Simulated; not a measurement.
# AuCuSc2N4, BLYP: a self-consistent calculation at fixed positions

Program: an electronic-structure code (development build), plane waves with its own PAW datasets. The cell is a crystal's, with a point defect. It was generated, and needn't be a real material.

## Input

Lengths are in Å, energies in eV and positions fractional. Keys for the starting density, mixing and convergence are left out.

```yaml
crystal:
  lattice:
    - [1.562713, 2.756469, 0.0336]
    - [-1.630919, 2.795848, -0.019563]
    - [0.202665, 0.030896, 12.413561]
  atoms:
    - { symbol: Au, position: [0.322998, 0.31437, 0.244831] }
    - { symbol: Cu, position: [0.639734, 0.674127, 0.748285] }
    - { symbol: Sc, position: [0.015398, 0.009681, 0.000181] }
    - { symbol: Sc, position: [0.010884, 0.993375, 0.502934] }
    - { symbol: "N", position: [0.315419, 0.334739, 0.077006] }
    - { symbol: "N", position: [0.709234, 0.633471, 0.583969] }
    - { symbol: "N", position: [0.309946, 0.371882, 0.425982] }
    - { symbol: "N", position: [0.673668, 0.64201, 0.923469] }
kpoints:
  mp_grid: { grid: [7, 6, 2], shift: [0.5, 0.5, 0.5] }
magnetization:
  spin_polarized: false
scf:
  occupations: { method: fermi_dirac }
  lower_state_search: "off"
hamiltonian:
  pseudopotentials: { kind: paw }
  xc: blyp
total_charge: -1
basis:
  ecutwfc: 420
```

## Result

- Free energy: -25624.8155 eV per cell, -3203.1019 eV per atom (its zero depends on the PAW datasets)
- Energy extrapolated to zero smearing: -25624.6880 eV per cell
- Valence electrons: 81
- k-points at the start of the run: 42
- Spin: not polarised

Electrons near each atom are the smooth valence density's integral over a sphere (radii in Å: Au 1.40, Cu 1.40, Sc 1.40, N 1.02). The spheres may overlap, only waves up to 11 Å⁻¹ are summed, and the values aren't ionic charges.

| Atom | Electrons |
|---|---|
| Au 1 | 17.85 |
| Cu 2 | 18.37 |
| Sc 3 | 10.66 |
| Sc 4 | 10.55 |
| N 5 | 4.94 |
| N 6 | 4.85 |
| N 7 | 4.87 |
| N 8 | 4.85 |

Long-wave Fourier components of the smooth valence density, as its integral over the cell times exp(-iG·r), in electrons:

| h k l | d, Å | Re | Im |
|---|---|---|---|
| 0 0 1 | 12.408 | 0.47 | 0.69 |
| 0 0 2 | 6.204 | -5.22 | -2.15 |
| 0 0 3 | 4.136 | -0.50 | -1.28 |
| 0 0 4 | 3.102 | 34.6 | 2.07 |
| 0 1 0 | 2.797 | -6.93 | 2.17 |
| 1 1 0 | 2.776 | -7.00 | -5.89 |
| 0 1 -1 | 2.744 | 27.4 | 1.05 |
| 1 0 0 | 2.738 | -6.63 | 0.20 |
| 0 1 1 | 2.713 | -26.0 | -3.64 |
| 1 1 1 | 2.712 | 25.6 | 0.58 |
| 1 1 -1 | 2.705 | -26.2 | -2.50 |
| 1 0 1 | 2.691 | -26.2 | -4.71 |
| 1 0 -1 | 2.656 | 24.4 | 3.36 |
| 0 1 -2 | 2.575 | 17.7 | -3.18 |

This state isn't known to be the ground state.
